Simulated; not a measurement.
# Pr2O2Na2, a composed functional: a self-consistent calculation at fixed positions

Program: an electronic-structure code (development build), plane waves with its own PAW datasets. The cell is a known structure type with other elements put in, at an estimated volume. It was generated, and needn't be a real material.

## Input

Lengths are in Å, energies in eV and positions fractional. Keys for the starting density, mixing and convergence are left out.

```yaml
crystal:
  lattice:
    - [3.651504, 0.0, 0.0]
    - [0.0, 3.651504, 0.0]
    - [0.0, 0.0, 8.187733]
  atoms:
    - { symbol: Pr, position: [0.0, 0.5, 0.131] }
    - { symbol: Pr, position: [0.5, 0.0, 0.869] }
    - { symbol: O, position: [0.0, 0.0, 0.0] }
    - { symbol: O, position: [0.5, 0.5, 0.0] }
    - { symbol: Na, position: [0.0, 0.5, 0.672] }
    - { symbol: Na, position: [0.5, 0.0, 0.328] }
kpoints:
  mp_grid: { grid: [3, 3, 1], shift: [0, 0, 0] }
magnetization:
  spin_polarized: false
scf:
  occupations: { method: fermi_dirac }
hamiltonian:
  pseudopotentials: { kind: paw }
  xc:
    exchange: hjs_pbesol
    correlation: pbesol
    exx: { coeff: 0.199, omega: 0.294 }
basis:
  ecutwfc: 420
```

## Result

The hybrid ran on the mesh above. Its free energy and density were then corrected to a 5×5×3 mesh, by adding the change that a PBEsol run showed between the two meshes.

- Free energy: -17806.9656 eV per cell, -2967.8276 eV per atom (its zero depends on the PAW datasets)
- Valence electrons: 56
- Spin: not polarised

Electrons near each atom are the smooth valence density's integral over a sphere (radii in Å: Pr 1.40, O 0.95, Na 1.40). The spheres may overlap, only waves up to 11 Å⁻¹ are summed, and the values aren't ionic charges.

| Atom | Electrons |
|---|---|
| Pr 1 | 11.04 |
| Pr 2 | 11.04 |
| O 3 | 5.96 |
| O 4 | 5.96 |
| Na 5 | 8.50 |
| Na 6 | 8.50 |

Long-wave Fourier components of the smooth valence density, as its integral over the cell times exp(-iG·r), in electrons:

| h k l | d, Å | Re | Im |
|---|---|---|---|
| 0 0 1 | 8.188 | 19.0 | 0.00 |
| 0 0 2 | 4.094 | 0.99 | 0.00 |
| 0 1 1 | 3.335 | -0.02 | -2.83 |
| 0 1 -1 | 3.335 | 0.02 | 2.83 |
| 1 0 1 | 3.335 | -0.02 | 2.83 |
| 1 0 -1 | 3.335 | 0.02 | -2.83 |
| 0 0 3 | 2.729 | 13.4 | 0.00 |
| 0 1 2 | 2.725 | 0.00 | 20.2 |
| 0 1 -2 | 2.725 | 0.00 | -20.2 |
| 1 0 2 | 2.725 | 0.00 | -20.2 |
| 1 0 -2 | 2.725 | 0.00 | 20.2 |
| 1 1 0 | 2.582 | -13.2 | 0.00 |
| 1 -1 0 | 2.582 | -13.2 | 0.03 |
| 1 1 1 | 2.462 | 7.88 | 0.00 |

This state isn't known to be the ground state.
